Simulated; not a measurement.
# RhO6Ba2Y, PBE: a self-consistent calculation at fixed positions

Program: an electronic-structure code (development build), plane waves with its own PAW datasets. The cell is a known structure type with other elements put in, then strained and with its atoms displaced. It was generated, and needn't be a real material.

## Input

Lengths are in Å, energies in eV and positions fractional. Keys for the starting density, mixing and convergence are left out.

```yaml
crystal:
  lattice:
    - [0.047781, 4.323354, 4.315874]
    - [4.099987, 0.204741, 4.158914]
    - [4.259878, 4.326284, 0.04485]
  atoms:
    - { symbol: Rh, position: [0.499028, 0.50059, 0.491477] }
    - { symbol: O, position: [0.719618, 0.278862, 0.265562] }
    - { symbol: O, position: [0.26609, 0.730077, 0.26907] }
    - { symbol: O, position: [0.274545, 0.729752, 0.737937] }
    - { symbol: O, position: [0.715745, 0.268175, 0.747401] }
    - { symbol: O, position: [0.253889, 0.281699, 0.737398] }
    - { symbol: O, position: [0.732669, 0.740865, 0.258553] }
    - { symbol: Ba, position: [0.241421, 0.251522, 0.251388] }
    - { symbol: Ba, position: [0.74816, 0.752905, 0.747197] }
    - { symbol: "Y", position: [0.003881, 0.002613, 0.001904] }
kpoints:
  mp_grid: { grid: [4, 4, 4], shift: [0.0, 0.5, 0.5] }
magnetization:
  spin_polarized: false
scf:
  occupations: { method: fermi_dirac }
  lower_state_search: "off"
hamiltonian:
  pseudopotentials: { kind: paw }
  xc: pbe
basis:
  ecutwfc: 420
```

## Result

- Free energy: -25563.1569 eV per cell, -2556.3157 eV per atom (its zero depends on the PAW datasets)
- Energy extrapolated to zero smearing: -25563.0312 eV per cell
- Valence electrons: 84
- k-points at the start of the run: 32
- Spin: not polarised

Electrons near each atom are the smooth valence density's integral over a sphere (radii in Å: Rh 1.40, O 0.95, Ba 1.40, Y 1.40). The spheres may overlap, only waves up to 11 Å⁻¹ are summed, and the values aren't ionic charges.

| Atom | Electrons |
|---|---|
| Rh 1 | 17.08 |
| O 2 | 5.70 |
| O 3 | 5.68 |
| O 4 | 5.65 |
| O 5 | 5.63 |
| O 6 | 5.66 |
| O 7 | 5.64 |
| Ba 8 | 7.37 |
| Ba 9 | 7.37 |
| Y 10 | 9.14 |

Long-wave Fourier components of the smooth valence density, as its integral over the cell times exp(-iG·r), in electrons:

| h k l | d, Å | Re | Im |
|---|---|---|---|
| 1 1 1 | 4.958 | -9.38 | -1.10 |
| 0 0 1 | 4.891 | -8.44 | -0.74 |
| 1 0 0 | 4.883 | -9.95 | -0.44 |
| 0 1 0 | 4.646 | -10.1 | 0.08 |
| 1 0 1 | 4.215 | 19.8 | 0.70 |
| 1 1 0 | 4.210 | 19.7 | 0.40 |
| 0 1 1 | 4.151 | 19.8 | -0.17 |
| 2 1 1 | 3.054 | 14.3 | -0.22 |
| 1 1 2 | 3.035 | 13.9 | 1.62 |
| 1 0 -1 | 2.999 | 13.8 | 0.08 |
| 1 2 1 | 2.914 | 13.4 | 1.54 |
| 0 1 -1 | 2.909 | 13.2 | -0.64 |
| 1 -1 0 | 2.885 | 13.4 | 0.52 |
| 2 1 2 | 2.603 | -2.87 | -1.46 |

This state isn't known to be the ground state.
